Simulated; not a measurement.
# Co2O6V2F2, a composed functional: a self-consistent calculation at fixed positions

Program: an electronic-structure code (development build), plane waves with its own PAW datasets. The cell is a known structure type with other elements put in, at an estimated volume. It was generated, and needn't be a real material.

## Input

Lengths are in Å, energies in eV and positions fractional. Keys for the starting density, mixing and convergence are left out.

```yaml
crystal:
  lattice:
    - [3.5532709, 5.35446004, 0.0]
    - [-3.58585326, 5.35446004, 0.0]
    - [0.30862915, 0.40841063, 3.6449118]
  atoms:
    - { symbol: Co, position: [0.6478, 0.8063, 0.2875] }
    - { symbol: Co, position: [0.3522, 0.1937, 0.7125] }
    - { symbol: O, position: [0.3049, 0.4942, 0.7178] }
    - { symbol: O, position: [0.6951, 0.5058, 0.2822] }
    - { symbol: O, position: [0.396, 0.8862, 0.6806] }
    - { symbol: O, position: [0.604, 0.1138, 0.3194] }
    - { symbol: V, position: [0.1629, 0.7815, 0.7345] }
    - { symbol: V, position: [0.8371, 0.2185, 0.2655] }
    - { symbol: O, position: [0.079, 0.8547, 0.2483] }
    - { symbol: O, position: [0.921, 0.1453, 0.7517] }
    - { symbol: F, position: [0.848, 0.7577, 0.8282] }
    - { symbol: F, position: [0.152, 0.2423, 0.1718] }
kpoints:
  mp_grid: { grid: [3, 3, 5], shift: [0.5, 0.0, 0.5] }
magnetization:
  spin_polarized: false
scf:
  occupations: { method: fermi_dirac }
  lower_state_search: "off"
hamiltonian:
  pseudopotentials: { kind: paw }
  xc: { exchange: { b88: 0.3, rpbe: 0.7 }, correlation: pbe }
basis:
  ecutwfc: 420
```

## Result

- Free energy: -21134.0044 eV per cell, -1761.1670 eV per atom (its zero depends on the PAW datasets)
- Energy extrapolated to zero smearing: -21133.8275 eV per cell
- Valence electrons: 110
- k-points at the start of the run: 23
- Spin: not polarised

Electrons near each atom are the smooth valence density's integral over a sphere (radii in Å: Co 1.39, O 0.95, V 1.40, F 0.96). The spheres may overlap, only waves up to 11 Å⁻¹ are summed, and the values aren't ionic charges.

| Atom | Electrons |
|---|---|
| Co 1 | 17.08 |
| Co 2 | 17.08 |
| O 3 | 5.67 |
| O 4 | 5.67 |
| O 5 | 5.69 |
| O 6 | 5.69 |
| V 7 | 13.45 |
| V 8 | 13.45 |
| O 9 | 5.68 |
| O 10 | 5.68 |
| F 11 | 6.71 |
| F 12 | 6.71 |

Long-wave Fourier components of the smooth valence density, as its integral over the cell times exp(-iG·r), in electrons:

| h k l | d, Å | Re | Im |
|---|---|---|---|
| 0 1 0 | 5.948 | 19.8 | 0.00 |
| 1 0 0 | 5.880 | -2.02 | 0.00 |
| 1 1 0 | 5.321 | -7.63 | 0.00 |
| 0 0 1 | 3.645 | -8.53 | 0.00 |
| 1 -1 0 | 3.557 | 6.56 | 0.00 |
| 1 0 1 | 3.298 | 45.7 | 0.00 |
| 1 2 0 | 3.191 | -7.33 | 0.00 |
| 1 1 1 | 3.176 | -15.2 | 0.00 |
| 2 1 0 | 3.159 | 35.3 | 0.00 |
| 0 1 -1 | 3.120 | -2.35 | 0.00 |
| 0 1 1 | 3.096 | -3.93 | 0.00 |
| 0 2 0 | 2.974 | -36.7 | 0.00 |
| 2 0 0 | 2.940 | -17.6 | 0.00 |
| 1 0 -1 | 2.930 | -24.5 | 0.00 |

This state isn't known to be the ground state.
